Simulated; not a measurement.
# Ti4O6, PBE: a self-consistent calculation at fixed positions

Program: an electronic-structure code (development build), plane waves with its own PAW datasets. The cell matches entry 1010582 of the Crystallography Open Database, at 1.000 times its volume per atom.

## Input

Lengths are in Å, energies in eV and positions fractional. Keys for the starting density, mixing and convergence are left out.

```yaml
crystal:
  lattice:
    - [5.42, 0.0, 0.0]
    - [2.96542, 4.53682, 0.0]
    - [2.96542, 1.6044, 4.24365]
  atoms:
    - { symbol: Ti, position: [0.1, 0.1, 0.1] }
    - { symbol: Ti, position: [0.4, 0.4, 0.4] }
    - { symbol: Ti, position: [0.9, 0.9, 0.9] }
    - { symbol: Ti, position: [0.6, 0.6, 0.6] }
    - { symbol: O, position: [0.7, 0.8, 0.25] }
    - { symbol: O, position: [0.25, 0.7, 0.8] }
    - { symbol: O, position: [0.8, 0.25, 0.7] }
    - { symbol: O, position: [0.3, 0.2, 0.75] }
    - { symbol: O, position: [0.75, 0.3, 0.2] }
    - { symbol: O, position: [0.2, 0.75, 0.3] }
kpoints:
  mp_grid: { grid: [4, 4, 4], shift: [0.0, 0.0, 0.0] }
magnetization:
  spin_polarized: false
scf:
  occupations: { method: fermi_dirac, width: 0.0194 }
  lower_state_search: "off"
hamiltonian:
  pseudopotentials: { kind: paw }
  xc: pbe
basis:
  ecutwfc: 420
```

## Result

- Free energy: -13386.5615 eV per cell, -1338.6561 eV per atom (its zero depends on the PAW datasets)
- Energy extrapolated to zero smearing: -13386.5607 eV per cell
- Valence electrons: 84
- k-points at the start of the run: 13
- Spin: not polarised

Electrons near each atom are the smooth valence density's integral over a sphere (radii in Å: Ti 1.40, O 0.95). The spheres may overlap, only waves up to 11 Å⁻¹ are summed, and the values aren't ionic charges.

| Atom | Electrons |
|---|---|
| Ti 1 | 15.64 |
| Ti 2 | 15.64 |
| Ti 3 | 15.64 |
| Ti 4 | 15.64 |
| O 5 | 6.39 |
| O 6 | 6.39 |
| O 7 | 6.39 |
| O 8 | 6.39 |
| O 9 | 6.39 |
| O 10 | 6.39 |

Long-wave Fourier components of the smooth valence density, as its integral over the cell times exp(-iG·r), in electrons:

| h k l | d, Å | Re | Im |
|---|---|---|---|
| 0 1 1 | 3.732 | 19.7 | 0.00 |
| 1 0 1 | 3.732 | 19.7 | 0.00 |
| 1 1 0 | 3.732 | 19.7 | 0.00 |
| 1 1 2 | 2.704 | -29.3 | 0.00 |
| 1 2 1 | 2.704 | -29.3 | 0.00 |
| 2 1 1 | 2.704 | -29.3 | 0.00 |
| 0 1 -1 | 2.579 | 17.4 | 0.00 |
| 1 0 -1 | 2.579 | 17.4 | 0.00 |
| 1 -1 0 | 2.579 | 17.4 | 0.00 |
| 2 2 2 | 2.264 | -40.3 | 0.00 |
| 0 2 1 | 2.241 | 8.65 | 0.00 |
| 1 0 2 | 2.241 | 8.65 | 0.00 |
| 0 1 2 | 2.241 | -8.65 | 0.00 |
| 1 2 0 | 2.241 | -8.65 | 0.00 |

This state isn't known to be the ground state.
